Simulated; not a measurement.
# SnHgCo2, PBE: a self-consistent calculation at fixed positions

Program: an electronic-structure code (development build), plane waves with its own PAW datasets. The cell is a known structure type with other elements put in, then strained and with its atoms displaced. It was generated, and needn't be a real material.

## Input

Lengths are in Å, energies in eV and positions fractional. Keys for the starting density, mixing and convergence are left out.

```yaml
crystal:
  lattice:
    - [-0.087123, 3.239822, 2.938686]
    - [3.093339, 0.022146, 2.829416]
    - [3.190655, 3.227867, -0.075169]
  atoms:
    - { symbol: Sn, position: [0.44119, 0.47784, 0.487529] }
    - { symbol: Hg, position: [0.087477, 0.017866, 0.979661] }
    - { symbol: Co, position: [0.180474, 0.329127, 0.213174] }
    - { symbol: Co, position: [0.811455, 0.645851, 0.770511] }
kpoints:
  mp_grid: { grid: [5, 5, 5], shift: [0.5, 0.0, 0.0] }
magnetization:
  spin_polarized: false
scf:
  occupations: { method: fermi_dirac }
  lower_state_search: "off"
hamiltonian:
  pseudopotentials: { kind: paw }
  xc: pbe
basis:
  ecutwfc: 420
```

## Result

- Free energy: -30085.7637 eV per cell, -7521.4409 eV per atom (its zero depends on the PAW datasets)
- Energy extrapolated to zero smearing: -30085.6881 eV per cell
- Valence electrons: 68
- k-points at the start of the run: 63
- Spin: not polarised

Electrons near each atom are the smooth valence density's integral over a sphere (radii in Å: Sn 1.40, Hg 1.40, Co 1.39). The spheres may overlap, only waves up to 11 Å⁻¹ are summed, and the values aren't ionic charges.

| Atom | Electrons |
|---|---|
| Sn 1 | 12.70 |
| Hg 2 | 19.20 |
| Co 3 | 17.03 |
| Co 4 | 17.03 |

Long-wave Fourier components of the smooth valence density, as its integral over the cell times exp(-iG·r), in electrons:

| h k l | d, Å | Re | Im |
|---|---|---|---|
| 1 0 0 | 3.664 | 14.5 | -10.6 |
| 0 0 1 | 3.644 | 9.76 | 1.35 |
| 1 1 1 | 3.522 | 3.96 | -12.3 |
| 0 1 0 | 3.488 | -10.0 | -4.02 |
| 1 0 1 | 3.223 | -1.84 | -3.28 |
| 0 1 1 | 3.181 | -2.41 | -1.08 |
| 1 1 0 | 2.918 | -7.93 | -6.15 |
| 1 1 2 | 2.268 | 33.7 | 4.35 |
| 1 -1 0 | 2.260 | 25.8 | -3.14 |
| 1 0 -1 | 2.218 | 32.9 | -4.49 |
| 2 1 1 | 2.175 | 25.7 | 0.30 |
| 0 1 -1 | 2.151 | 28.9 | -1.31 |
| 1 2 1 | 2.088 | 27.1 | 2.62 |
| 1 -1 -1 | 1.939 | -12.2 | -3.23 |

This state isn't known to be the ground state.
